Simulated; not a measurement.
# Fe4Na4O8, PBE +U: a self-consistent calculation at fixed positions

Program: an electronic-structure code (development build), plane waves with its own PAW datasets. The cell matches entry 1008191 of the Crystallography Open Database, at 1.039 times its volume per atom.

## Input

Lengths are in Å, energies in eV and positions fractional. Keys for the starting density, mixing and convergence are left out.

```yaml
crystal:
  lattice:
    - [5.74435007, 0.0, 0.0]
    - [0.0, 7.22702435, 0.0]
    - [0.0, 0.0, 5.44558715]
  atoms:
    - { symbol: Fe, position: [0.062, 0.13, 0.0] }
    - { symbol: Fe, position: [0.938, 0.87, 0.5] }
    - { symbol: Fe, position: [0.438, 0.63, 0.5] }
    - { symbol: Fe, position: [0.562, 0.37, 0.0] }
    - { symbol: Na, position: [0.416, 0.151, 0.489] }
    - { symbol: Na, position: [0.584, 0.849, 0.989] }
    - { symbol: Na, position: [0.084, 0.651, 0.989] }
    - { symbol: Na, position: [0.916, 0.349, 0.489] }
    - { symbol: O, position: [0.043, 0.084, 0.339] }
    - { symbol: O, position: [0.957, 0.916, 0.839] }
    - { symbol: O, position: [0.457, 0.584, 0.839] }
    - { symbol: O, position: [0.543, 0.416, 0.339] }
    - { symbol: O, position: [0.38, 0.153, 0.927] }
    - { symbol: O, position: [0.62, 0.847, 0.427] }
    - { symbol: O, position: [0.12, 0.653, 0.427] }
    - { symbol: O, position: [0.88, 0.347, 0.927] }
kpoints:
  mp_grid: { grid: [3, 3, 4], shift: [0.0, 0.0, 0.5] }
magnetization:
  spin_polarized: true
scf:
  occupations: { method: fermi_dirac }
hamiltonian:
  pseudopotentials: { kind: paw }
  xc: pbe
  hubbard:
    projectors: atomic
    sites: [{ species: Fe, l: d, u: 3.2, j: 0.8 }]
basis:
  ecutwfc: 420
```

## Result

- Free energy: -28406.0111 eV per cell, -1775.3757 eV per atom (its zero depends on the PAW datasets)
- Energy extrapolated to zero smearing: -28406.0111 eV per cell
- Valence electrons: 148
- k-points at the start of the run: 18 (the crystal's symmetry wasn't imposed)
- Spin: collinear
- Total spin moment of the cell: about 0.0 μB

Electrons near each atom are the smooth valence density's integral over a sphere (radii in Å: Fe 1.40, Na 1.40, O 0.95). The spheres may overlap, only waves up to 11 Å⁻¹ are summed, and the values aren't ionic charges. The spin moments are the program's own, from other spheres that don't overlap.

| Atom | Electrons | Spin moment, μB |
|---|---|---|
| Fe 1 | 16.17 | -3.46 |
| Fe 2 | 16.17 | 3.46 |
| Fe 3 | 16.17 | -3.46 |
| Fe 4 | 16.17 | 3.46 |
| Na 5 | 8.39 | 0.00 |
| Na 6 | 8.39 | 0.00 |
| Na 7 | 8.39 | 0.00 |
| Na 8 | 8.39 | 0.00 |
| O 9 | 5.71 | 0.00 |
| O 10 | 5.71 | 0.00 |
| O 11 | 5.71 | 0.00 |
| O 12 | 5.71 | 0.00 |
| O 13 | 5.66 | -0.01 |
| O 14 | 5.66 | 0.01 |
| O 15 | 5.66 | -0.01 |
| O 16 | 5.66 | 0.01 |

Long-wave Fourier components of the smooth valence density, as its integral over the cell times exp(-iG·r), in electrons:

| h k l | d, Å | Re | Im |
|---|---|---|---|
| 1 1 0 | 4.497 | 27.3 | 0.00 |
| 1 -1 0 | 4.497 | 27.3 | 0.00 |
| 0 1 1 | 4.349 | -3.10 | -23.9 |
| 0 1 -1 | 4.349 | 3.10 | -23.9 |
| 0 2 0 | 3.614 | -9.18 | 0.00 |
| 1 1 1 | 3.467 | -1.03 | -8.73 |
| 1 1 -1 | 3.467 | 1.03 | -8.73 |
| 1 -1 1 | 3.467 | -1.03 | -8.73 |
| 1 -1 -1 | 3.467 | 1.03 | -8.73 |
| 1 2 0 | 3.059 | -46.2 | 0.00 |
| 1 -2 0 | 3.059 | 46.2 | 0.00 |
| 2 0 0 | 2.872 | 60.3 | 0.00 |
| 0 0 2 | 2.723 | 70.5 | 32.4 |
| 2 1 0 | 2.669 | 5.97 | 0.00 |

This state isn't known to be the ground state.
